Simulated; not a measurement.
# H4Al2, a composed functional: a self-consistent calculation at fixed positions

Program: an electronic-structure code (development build), plane waves with its own PAW datasets. The cell is a known structure type with other elements put in, then strained and with its atoms displaced. It was generated, and needn't be a real material.

## Input

Lengths are in Å, energies in eV and positions fractional. Keys for the starting density, mixing and convergence are left out.

```yaml
crystal:
  lattice:
    - [4.47414, -0.021673, -0.0037]
    - [-0.021673, 4.396491, 0.026411]
    - [-0.002474, 0.017662, 2.948768]
  atoms:
    - { symbol: H, position: [0.2961, 0.270743, 0.985925] }
    - { symbol: H, position: [0.168593, 0.799012, 0.50855] }
    - { symbol: H, position: [0.691689, 0.709433, 0.010566] }
    - { symbol: H, position: [0.767777, 0.202883, 0.458459] }
    - { symbol: Al, position: [0.012232, 0.985568, 0.971603] }
    - { symbol: Al, position: [0.508726, 0.559733, 0.539134] }
kpoints:
  mp_grid: { grid: [4, 4, 6], shift: [0.0, 0.0, 0.0] }
magnetization:
  spin_polarized: false
scf:
  occupations: { method: methfessel_paxton, width: 0.0121 }
  lower_state_search: "off"
hamiltonian:
  pseudopotentials: { kind: paw }
  xc: { exchange: rpbe, correlation: pbe }
basis:
  ecutwfc: 420
```

## Result

- Free energy: -1142.4890 eV per cell, -190.4148 eV per atom (its zero depends on the PAW datasets)
- Energy extrapolated to zero smearing: -1142.4890 eV per cell
- Valence electrons: 10
- k-points at the start of the run: 52
- Spin: not polarised

Electrons near each atom are the smooth valence density's integral over a sphere (radii in Å: H 0.66, Al 1.40). The spheres may overlap, only waves up to 11 Å⁻¹ are summed, and the values aren't ionic charges.

| Atom | Electrons |
|---|---|
| H 1 | 0.66 |
| H 2 | 0.71 |
| H 3 | 0.71 |
| H 4 | 0.64 |
| Al 5 | 2.16 |
| Al 6 | 2.09 |

Long-wave Fourier components of the smooth valence density, as its integral over the cell times exp(-iG·r), in electrons:

| h k l | d, Å | Re | Im |
|---|---|---|---|
| 1 0 0 | 4.474 | -0.05 | 0.05 |
| 0 1 0 | 4.396 | 0.27 | 0.58 |
| 1 -1 0 | 3.151 | 1.43 | -0.21 |
| 1 1 0 | 3.120 | 1.23 | -0.07 |
| 0 0 1 | 2.949 | 0.04 | 0.05 |
| 1 0 -1 | 2.464 | -0.87 | -0.13 |
| 0 1 1 | 2.462 | -0.53 | -0.09 |
| 1 0 1 | 2.460 | -0.31 | -0.14 |
| 0 1 -1 | 2.435 | -0.34 | -0.02 |
| 2 0 0 | 2.237 | -1.71 | -0.45 |
| 0 2 0 | 2.198 | -1.92 | -0.11 |
| 1 -1 -1 | 2.163 | 1.73 | 0.10 |
| 1 1 1 | 2.151 | -1.97 | -0.48 |
| 1 -1 1 | 2.143 | 1.96 | 0.29 |

This state isn't known to be the ground state.
